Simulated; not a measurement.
# N2Sm4S3, a composed functional: a self-consistent calculation at fixed positions

Program: an electronic-structure code (development build), plane waves with its own PAW datasets. The cell matches entry 1540305 of the Crystallography Open Database, at 1.049 times its volume per atom.

## Input

Lengths are in Å, energies in eV and positions fractional. Keys for the starting density, mixing and convergence are left out.

```yaml
crystal:
  lattice:
    - [0.0, 3.978656, 0.0]
    - [6.696156, -1.989328, 0.0]
    - [0.16366, 1.989328, -7.927572]
  atoms:
    - { symbol: "N", position: [0.2874, 0.9347, 0.3599] }
    - { symbol: "N", position: [0.7126, 0.0653, 0.6401] }
    - { symbol: Sm, position: [0.2943, 0.73032, 0.14172] }
    - { symbol: Sm, position: [0.7057, 0.26968, 0.85828] }
    - { symbol: S, position: [0.389, 0.5587, 0.7807] }
    - { symbol: S, position: [0.611, 0.4413, 0.2193] }
    - { symbol: S, position: [0.0, 0.0, 0.0] }
    - { symbol: Sm, position: [0.10692, 0.86064, 0.6468] }
    - { symbol: Sm, position: [0.89308, 0.13936, 0.3532] }
kpoints:
  mp_grid: { grid: [5, 3, 3], shift: [0.0, 0.0, 0.5] }
magnetization:
  spin_polarized: false
scf:
  occupations: { method: fermi_dirac }
  lower_state_search: "off"
hamiltonian:
  pseudopotentials: { kind: paw }
  xc: { exchange: { slater: 0.74, pbe: 0.26 }, correlation: pbe }
basis:
  ecutwfc: 420
```

## Result

- Free energy: -35525.9392 eV per cell, -3947.3266 eV per atom (its zero depends on the PAW datasets)
- Energy extrapolated to zero smearing: -35524.4076 eV per cell
- Valence electrons: 92
- k-points at the start of the run: 23
- Spin: not polarised

Electrons near each atom are the smooth valence density's integral over a sphere (radii in Å: N 1.02, Sm 1.40, S 1.32). The spheres may overlap, only waves up to 11 Å⁻¹ are summed, and the values aren't ionic charges.

| Atom | Electrons |
|---|---|
| N 1 | 4.73 |
| N 2 | 4.73 |
| Sm 3 | 13.72 |
| Sm 4 | 13.72 |
| S 5 | 5.24 |
| S 6 | 5.24 |
| S 7 | 5.29 |
| Sm 8 | 13.71 |
| Sm 9 | 13.71 |

Long-wave Fourier components of the smooth valence density, as its integral over the cell times exp(-iG·r), in electrons:

| h k l | d, Å | Re | Im |
|---|---|---|---|
| 0 0 1 | 7.928 | 2.03 | 0.00 |
| 0 1 0 | 6.695 | 18.5 | 0.00 |
| 0 1 1 | 5.168 | -10.5 | 0.00 |
| 0 1 -1 | 5.064 | -17.4 | 0.00 |
| 0 0 2 | 3.964 | -15.2 | 0.00 |
| 1 0 1 | 3.713 | -16.3 | 0.00 |
| 1 -1 0 | 3.713 | -16.3 | 0.00 |
| 1 0 0 | 3.703 | 6.57 | 0.00 |
| 1 -1 1 | 3.703 | 6.57 | 0.00 |
| 0 1 2 | 3.442 | 34.0 | 0.00 |
| 0 1 -2 | 3.380 | -24.4 | 0.00 |
| 0 2 0 | 3.347 | -8.88 | 0.00 |
| 0 2 1 | 3.107 | -18.2 | 0.00 |
| 1 0 2 | 3.101 | -15.1 | 0.00 |

This state isn't known to be the ground state.
